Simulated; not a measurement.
# Nb3Mn3Ge3, PBE: a self-consistent calculation at fixed positions

Program: an electronic-structure code (development build), plane waves with its own PAW datasets. The cell is strained, with displaced atoms. It was generated, and needn't be a real material.

## Input

Lengths are in Å, energies in eV and positions fractional. Keys for the starting density, mixing and convergence are left out.

```yaml
crystal:
  lattice:
    - [6.46836, 0.003886, -0.003485]
    - [-3.230815, 5.585371, -0.018287]
    - [-0.001935, -0.012841, 3.587548]
  atoms:
    - { symbol: Nb, position: [0.592659, 0.013761, 0.49553] }
    - { symbol: Nb, position: [0.444525, 0.425643, 0.497102] }
    - { symbol: Nb, position: [0.991573, 0.588773, 0.508789] }
    - { symbol: Mn, position: [0.246509, 0.009616, 0.996656] }
    - { symbol: Mn, position: [0.746329, 0.738725, 0.986713] }
    - { symbol: Mn, position: [0.991589, 0.249934, 0.976544] }
    - { symbol: Ge, position: [0.352846, 0.663249, 0.977716] }
    - { symbol: Ge, position: [0.671888, 0.336763, 0.99492] }
    - { symbol: Ge, position: [0.004239, 0.995727, 0.518031] }
kpoints:
  mp_grid: { grid: [3, 3, 5], shift: [0.5, 0.0, 0.5] }
magnetization:
  spin_polarized: false
scf:
  occupations: { method: fermi_dirac }
  lower_state_search: "off"
hamiltonian:
  pseudopotentials: { kind: paw }
  xc: pbe
basis:
  ecutwfc: 420
```

## Result

- Free energy: -38240.4566 eV per cell, -4248.9396 eV per atom (its zero depends on the PAW datasets)
- Energy extrapolated to zero smearing: -38240.3184 eV per cell
- Valence electrons: 126
- k-points at the start of the run: 23
- Spin: not polarised

Electrons near each atom are the smooth valence density's integral over a sphere (radii in Å: Nb 1.40, Mn 1.40, Ge 1.40). The spheres may overlap, only waves up to 11 Å⁻¹ are summed, and the values aren't ionic charges.

| Atom | Electrons |
|---|---|
| Nb 1 | 11.41 |
| Nb 2 | 11.51 |
| Nb 3 | 11.42 |
| Mn 4 | 14.86 |
| Mn 5 | 15.08 |
| Mn 6 | 14.87 |
| Ge 7 | 13.57 |
| Ge 8 | 13.86 |
| Ge 9 | 13.72 |

Long-wave Fourier components of the smooth valence density, as its integral over the cell times exp(-iG·r), in electrons:

| h k l | d, Å | Re | Im |
|---|---|---|---|
| 1 0 0 | 5.601 | 4.22 | 4.20 |
| 1 -1 0 | 5.595 | 7.77 | -2.73 |
| 0 1 0 | 5.587 | 4.06 | -0.60 |
| 0 0 1 | 3.587 | 20.8 | 6.06 |
| 2 -1 0 | 3.234 | 8.69 | 4.09 |
| 1 1 0 | 3.229 | 12.4 | -11.0 |
| 1 -2 0 | 3.226 | 9.48 | -10.9 |
| 0 1 -1 | 3.029 | -4.38 | -0.84 |
| 1 0 -1 | 3.027 | -4.54 | -2.48 |
| 1 -1 1 | 3.024 | -4.55 | 3.00 |
| 1 -1 -1 | 3.016 | -0.68 | 1.01 |
| 1 0 1 | 3.015 | -4.26 | 2.20 |
| 0 1 1 | 3.009 | -5.42 | -0.86 |
| 2 0 0 | 2.800 | 4.97 | -0.20 |

This state isn't known to be the ground state.
